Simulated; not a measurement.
# Sb2Be2Na2, PBE with spin-orbit coupling: a self-consistent calculation at fixed positions

Program: an electronic-structure code (development build), plane waves with its own PAW datasets. The cell matches entry 7221254 of the Crystallography Open Database, at 0.988 times its volume per atom.

## Input

Lengths are in Å, energies in eV and positions fractional. Keys for the starting density, mixing and convergence are left out.

```yaml
crystal:
  lattice:
    - [4.127245, 0.0, 0.0]
    - [-2.063622, 3.574299, 0.0]
    - [0.0, 0.0, 9.282316]
  atoms:
    - { symbol: Sb, position: [0.3333, 0.6667, 0.25] }
    - { symbol: Sb, position: [0.6666, 0.3333, 0.75] }
    - { symbol: Be, position: [0.3333, 0.6667, 0.75] }
    - { symbol: Be, position: [0.6666, 0.3333, 0.25] }
    - { symbol: Na, position: [0.0, 0.0, 0.0] }
    - { symbol: Na, position: [0.0, 0.0, 0.5] }
kpoints:
  mp_grid: { grid: [5, 5, 2], shift: [0.0, 0.0, 0.0] }
magnetization:
  noncollinear: true
  spin_orbit: true
scf:
  occupations: { method: fermi_dirac }
hamiltonian:
  pseudopotentials: { kind: paw_fr }
  xc: pbe
basis:
  ecutwfc: 420
```

## Result

- Free energy: -16133.2369 eV per cell, -2688.8728 eV per atom (its zero depends on the PAW datasets)
- Energy extrapolated to zero smearing: -16133.2358 eV per cell
- Valence electrons: 52
- k-points at the start of the run: 18
- Spin: spinor wavefunctions, with every site's spin moment under 0.01 μB

Electrons near each atom are the smooth valence density's integral over a sphere (radii in Å: Sb 1.40, Be 1.31, Na 1.40). The spheres may overlap, only waves up to 11 Å⁻¹ are summed, and the values aren't ionic charges.

| Atom | Electrons |
|---|---|
| Sb 1 | 13.34 |
| Sb 2 | 13.34 |
| Be 3 | 1.88 |
| Be 4 | 1.88 |
| Na 5 | 8.23 |
| Na 6 | 8.23 |

Long-wave Fourier components of the smooth valence density, as its integral over the cell times exp(-iG·r), in electrons:

| h k l | d, Å | Re | Im |
|---|---|---|---|
| 0 0 2 | 4.641 | -10.7 | 0.00 |
| 1 0 0 | 3.574 | 3.14 | 0.00 |
| 1 -1 0 | 3.574 | 3.14 | 0.00 |
| 0 1 0 | 3.574 | 3.14 | 0.00 |
| 1 0 1 | 3.336 | -15.6 | 0.00 |
| 1 0 -1 | 3.336 | 15.6 | 0.00 |
| 1 -1 1 | 3.336 | 15.6 | 0.00 |
| 1 -1 -1 | 3.336 | -15.6 | 0.00 |
| 0 1 1 | 3.336 | 15.6 | 0.00 |
| 0 1 -1 | 3.336 | -15.6 | 0.00 |
| 1 0 2 | 2.832 | 21.9 | 0.00 |
| 1 0 -2 | 2.832 | 21.9 | 0.00 |
| 1 -1 2 | 2.832 | 21.9 | 0.00 |
| 1 -1 -2 | 2.832 | 21.9 | 0.00 |

This state isn't known to be the ground state.
